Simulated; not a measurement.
# K2Ga2Bi2, HSE06: a self-consistent calculation at fixed positions

Program: an electronic-structure code (development build), plane waves with its own PAW datasets. The cell is a known structure type with other elements put in, at an estimated volume. It was generated, and needn't be a real material.

## Input

Lengths are in Å, energies in eV and positions fractional. Keys for the starting density, mixing and convergence are left out.

```yaml
crystal:
  lattice:
    - [2.176854, 3.770421, 0.0]
    - [-2.176854, 3.770421, 0.0]
    - [0.0, 0.0, 13.1522]
  atoms:
    - { symbol: K, position: [0.3333, 0.3334, 0.7018] }
    - { symbol: K, position: [0.6666, 0.6667, 0.2018] }
    - { symbol: Ga, position: [0.0, 0.0, 0.0] }
    - { symbol: Ga, position: [0.0, 0.0, 0.5] }
    - { symbol: Bi, position: [0.3333, 0.3334, 0.3923] }
    - { symbol: Bi, position: [0.6666, 0.6667, 0.8923] }
kpoints:
  mp_grid: { grid: [3, 3, 1], shift: [0, 0, 0] }
magnetization:
  spin_polarized: false
scf:
  occupations: { method: gaussian, width: 0.2011 }
hamiltonian:
  pseudopotentials: { kind: paw }
  xc: hse06
basis:
  ecutwfc: 420
```

## Result

The hybrid ran on the mesh above. Its free energy and density were then corrected to a 5×5×2 mesh, by adding the change that a PBE run showed between the two meshes.

- Free energy: -35445.2899 eV per cell, -5907.5483 eV per atom (its zero depends on the PAW datasets)
- Valence electrons: 74
- k-points at the start of the run: 4
- Spin: not polarised

Electrons near each atom are the smooth valence density's integral over a sphere (radii in Å: K 1.40, Ga 1.40, Bi 1.40). The spheres may overlap, only waves up to 11 Å⁻¹ are summed, and the values aren't ionic charges.

| Atom | Electrons |
|---|---|
| K 1 | 7.85 |
| K 2 | 7.85 |
| Ga 3 | 11.77 |
| Ga 4 | 11.77 |
| Bi 5 | 12.82 |
| Bi 6 | 12.82 |

Long-wave Fourier components of the smooth valence density, as its integral over the cell times exp(-iG·r), in electrons:

| h k l | d, Å | Re | Im |
|---|---|---|---|
| 0 0 2 | 6.576 | 16.8 | 16.6 |
| 0 1 0 | 3.770 | 4.50 | 0.00 |
| 1 0 0 | 3.770 | 4.50 | 0.00 |
| 1 1 0 | 3.770 | 4.51 | 0.00 |
| 0 1 1 | 3.624 | -0.61 | 15.8 |
| 0 1 -1 | 3.624 | 0.62 | 15.8 |
| 1 0 1 | 3.624 | -0.62 | 15.8 |
| 1 0 -1 | 3.624 | 0.61 | 15.8 |
| 1 1 1 | 3.624 | 0.62 | -15.8 |
| 1 1 -1 | 3.624 | -0.62 | -15.8 |
| 0 0 4 | 3.288 | 7.04 | 17.2 |
| 0 1 2 | 3.271 | 21.5 | -5.42 |
| 0 1 -2 | 3.271 | 21.5 | 5.42 |
| 1 0 2 | 3.271 | 21.5 | -5.42 |

This state isn't known to be the ground state.
